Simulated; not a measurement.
# Cr4F12, BLYP: a self-consistent calculation at fixed positions

Program: an electronic-structure code (development build), plane waves with its own PAW datasets. The cell is a slab in vacuum. It was generated, and needn't be a real material.

## Input

Lengths are in Å, energies in eV and positions fractional. Keys for the starting density, mixing and convergence are left out.

```yaml
crystal:
  lattice:
    - [8.488651, 0.0, 0.0]
    - [1.414805, 4.969234, 0.0]
    - [0.0, 0.0, 19.563291]
  atoms:
    - { symbol: Cr, position: [0.682634, 0.813567, 0.08024] }
    - { symbol: Cr, position: [0.253951, 0.583034, 0.177474] }
    - { symbol: Cr, position: [0.398655, 0.439428, 0.020058] }
    - { symbol: Cr, position: [0.966614, 0.194097, 0.124274] }
    - { symbol: F, position: [0.554725, 0.590645, 0.080378] }
    - { symbol: F, position: [0.076177, 0.391922, 0.18175] }
    - { symbol: F, position: [0.864204, 0.581449, 0.081837] }
    - { symbol: F, position: [0.439782, 0.277028, 0.20834] }
    - { symbol: F, position: [0.254735, 0.574125, 0.098634] }
    - { symbol: F, position: [0.810464, 0.267365, 0.191005] }
    - { symbol: F, position: [0.82419, 0.023763, 0.075206] }
    - { symbol: F, position: [0.369923, 0.862764, 0.193765] }
    - { symbol: F, position: [0.499567, 0.129042, 0.059534] }
    - { symbol: F, position: [0.033195, 0.919192, 0.178194] }
    - { symbol: F, position: [0.105496, 0.109146, 0.052628] }
    - { symbol: F, position: [0.634154, 0.869518, 0.17763] }
kpoints:
  mp_grid: { grid: [3, 4, 1], shift: [0.0, 0.5, 0.0] }
magnetization:
  spin_polarized: false
scf:
  occupations: { method: fermi_dirac }
  lower_state_search: "off"
hamiltonian:
  pseudopotentials: { kind: paw }
  xc: blyp
basis:
  ecutwfc: 420
```

## Result

- Free energy: -23262.0071 eV per cell, -1453.8754 eV per atom (its zero depends on the PAW datasets)
- Energy extrapolated to zero smearing: -23261.5242 eV per cell
- Valence electrons: 140
- k-points at the start of the run: 6
- Spin: not polarised

Electrons near each atom are the smooth valence density's integral over a sphere (radii in Å: Cr 1.40, F 0.96). The spheres may overlap, only waves up to 11 Å⁻¹ are summed, and the values aren't ionic charges.

| Atom | Electrons |
|---|---|
| Cr 1 | 14.97 |
| Cr 2 | 14.74 |
| Cr 3 | 13.53 |
| Cr 4 | 14.81 |
| F 5 | 6.74 |
| F 6 | 6.70 |
| F 7 | 6.80 |
| F 8 | 6.56 |
| F 9 | 6.94 |
| F 10 | 6.63 |
| F 11 | 6.77 |
| F 12 | 6.58 |
| F 13 | 6.76 |
| F 14 | 6.74 |
| F 15 | 6.69 |
| F 16 | 6.55 |

Long-wave Fourier components of the smooth valence density, as its integral over the cell times exp(-iG·r), in electrons:

| h k l | d, Å | Re | Im |
|---|---|---|---|
| 0 0 1 | 19.563 | 94.3 | -88.2 |
| 0 0 2 | 9.782 | 6.23 | -99.3 |
| 1 0 0 | 8.164 | -4.27 | -4.03 |
| 1 0 1 | 7.534 | -9.68 | -1.84 |
| 1 0 -1 | 7.534 | -0.93 | 4.92 |
| 0 0 3 | 6.521 | -38.4 | -45.6 |
| 1 0 2 | 6.268 | -7.01 | 3.19 |
| 1 0 -2 | 6.268 | -13.1 | 15.1 |
| 1 0 3 | 5.095 | -1.09 | 1.92 |
| 1 0 -3 | 5.095 | -34.4 | 6.98 |
| 0 1 0 | 4.969 | -5.69 | -3.24 |
| 0 0 4 | 4.891 | -19.1 | -2.08 |
| 1 1 0 | 4.880 | 6.74 | 9.07 |
| 0 1 1 | 4.816 | -5.45 | -0.57 |

This state isn't known to be the ground state.
